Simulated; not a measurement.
# Co, a composed functional: a self-consistent calculation at fixed positions

Program: an electronic-structure code (development build), plane waves with its own PAW datasets. The cell is a known structure type with other elements put in, at an estimated volume. It was generated, and needn't be a real material.

## Input

Lengths are in Å, energies in eV and positions fractional. Keys for the starting density, mixing and convergence are left out.

```yaml
crystal:
  lattice:
    - [0.0, 1.757403, 1.757403]
    - [1.757403, 0.0, 1.757403]
    - [1.757403, 1.757403, 0.0]
  atoms:
    - { symbol: Co, position: [0.0, 0.0, 0.0], spin: 3.0 }
kpoints:
  mp_grid: { grid: [5, 5, 5], shift: [0, 0, 0] }
magnetization:
  spin_polarized: true
scf:
  occupations: { method: fermi_dirac }
hamiltonian:
  pseudopotentials: { kind: paw }
  xc:
    exchange: pbe
    correlation: pbe
    exx: [{ coeff: 0.304, omega: 0.676 }, { coeff: 0.086 }]
basis:
  ecutwfc: 420
```

## Result

The hybrid ran on the mesh above. Its free energy and density were then corrected to a 9×9×9 mesh, by adding the change that a PBE run showed between the two meshes.

- Free energy: -5124.2140 eV per cell, -5124.2140 eV per atom (its zero depends on the PAW datasets)
- Valence electrons: 17
- Spin: collinear
- Total spin moment of the cell: about 1.8 μB

Electrons near each atom are the smooth valence density's integral over a sphere (radii in Å: Co 1.39). The spheres may overlap, only waves up to 11 Å⁻¹ are summed, and the values aren't ionic charges. The spin moments are the program's own, from other spheres that don't overlap.

| Atom | Electrons | Spin moment, μB |
|---|---|---|
| Co 1 | 17.10 | 2.10 |

Long-wave Fourier components of the smooth valence density, as its integral over the cell times exp(-iG·r), in electrons:

| h k l | d, Å | Re | Im |
|---|---|---|---|
| 0 0 1 | 2.029 | 9.65 | 0.00 |
| 0 1 0 | 2.029 | 9.66 | 0.00 |
| 1 0 0 | 2.029 | 9.66 | 0.00 |
| 1 1 1 | 2.029 | 9.65 | 0.00 |
| 0 1 1 | 1.757 | 8.45 | 0.00 |
| 1 0 1 | 1.757 | 8.45 | 0.00 |
| 1 1 0 | 1.757 | 8.45 | 0.00 |
| 0 1 -1 | 1.243 | 5.43 | 0.00 |
| 1 0 -1 | 1.243 | 5.42 | 0.00 |
| 1 1 2 | 1.243 | 5.41 | 0.00 |
| 1 2 1 | 1.243 | 5.43 | 0.00 |
| 1 -1 0 | 1.243 | 5.44 | 0.00 |
| 2 1 1 | 1.243 | 5.42 | 0.00 |
| 0 1 2 | 1.060 | 3.95 | 0.00 |

This state isn't known to be the ground state.
